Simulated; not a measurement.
# C2Rb2Pt, PBE0: a self-consistent calculation at fixed positions

Program: an electronic-structure code (development build), plane waves with its own PAW datasets. The cell is a known structure type with other elements put in, at an estimated volume. It was generated, and needn't be a real material.

## Input

Lengths are in Å, energies in eV and positions fractional. Keys for the starting density, mixing and convergence are left out.

```yaml
crystal:
  lattice:
    - [2.718882, 4.709241, 0.0]
    - [-2.718882, 4.709241, 0.0]
    - [0.0, 0.0, 5.367434]
  atoms:
    - { symbol: C, position: [0.0, 0.0, 0.3809] }
    - { symbol: C, position: [0.0, 0.0, 0.6191] }
    - { symbol: Rb, position: [0.3333, 0.3334, 0.2775] }
    - { symbol: Rb, position: [0.6667, 0.6666, 0.7225] }
    - { symbol: Pt, position: [0.0, 0.0, 0.0] }
kpoints:
  mp_grid: { grid: [2, 2, 2], shift: [0, 0, 0] }
magnetization:
  spin_polarized: false
scf:
  occupations: { method: fermi_dirac, width: 0.1088 }
hamiltonian:
  pseudopotentials: { kind: paw }
  xc: pbe0
basis:
  ecutwfc: 420
```

## Result

The hybrid ran on the mesh above. Its free energy and density were then corrected to a 4×4×4 mesh, by adding the change that a PBE run showed between the two meshes.

- Free energy: -19564.1541 eV per cell, -3912.8308 eV per atom (its zero depends on the PAW datasets)
- Valence electrons: 44
- k-points at the start of the run: 6
- Spin: not polarised

Electrons near each atom are the smooth valence density's integral over a sphere (radii in Å: C 1.06, Rb 1.40, Pt 1.40). The spheres may overlap, only waves up to 11 Å⁻¹ are summed, and the values aren't ionic charges.

| Atom | Electrons |
|---|---|
| C 1 | 4.23 |
| C 2 | 4.23 |
| Rb 3 | 7.47 |
| Rb 4 | 7.47 |
| Pt 5 | 17.18 |

Long-wave Fourier components of the smooth valence density, as its integral over the cell times exp(-iG·r), in electrons:

| h k l | d, Å | Re | Im |
|---|---|---|---|
| 0 0 1 | 5.367 | 8.04 | 0.00 |
| 0 1 0 | 4.709 | 15.0 | 0.00 |
| 1 0 0 | 4.709 | 15.0 | 0.00 |
| 1 1 0 | 4.709 | 15.0 | 0.00 |
| 0 1 1 | 3.540 | 0.71 | 0.00 |
| 0 1 -1 | 3.540 | 17.9 | 0.00 |
| 1 0 1 | 3.540 | 0.71 | 0.00 |
| 1 0 -1 | 3.540 | 17.9 | 0.00 |
| 1 1 1 | 3.540 | 17.9 | 0.00 |
| 1 1 -1 | 3.540 | 0.71 | 0.00 |
| 1 2 0 | 2.719 | 21.0 | 0.00 |
| 1 -1 0 | 2.719 | 21.0 | 0.00 |
| 2 1 0 | 2.719 | 21.0 | 0.00 |
| 0 0 2 | 2.684 | 3.48 | 0.00 |

This state isn't known to be the ground state.
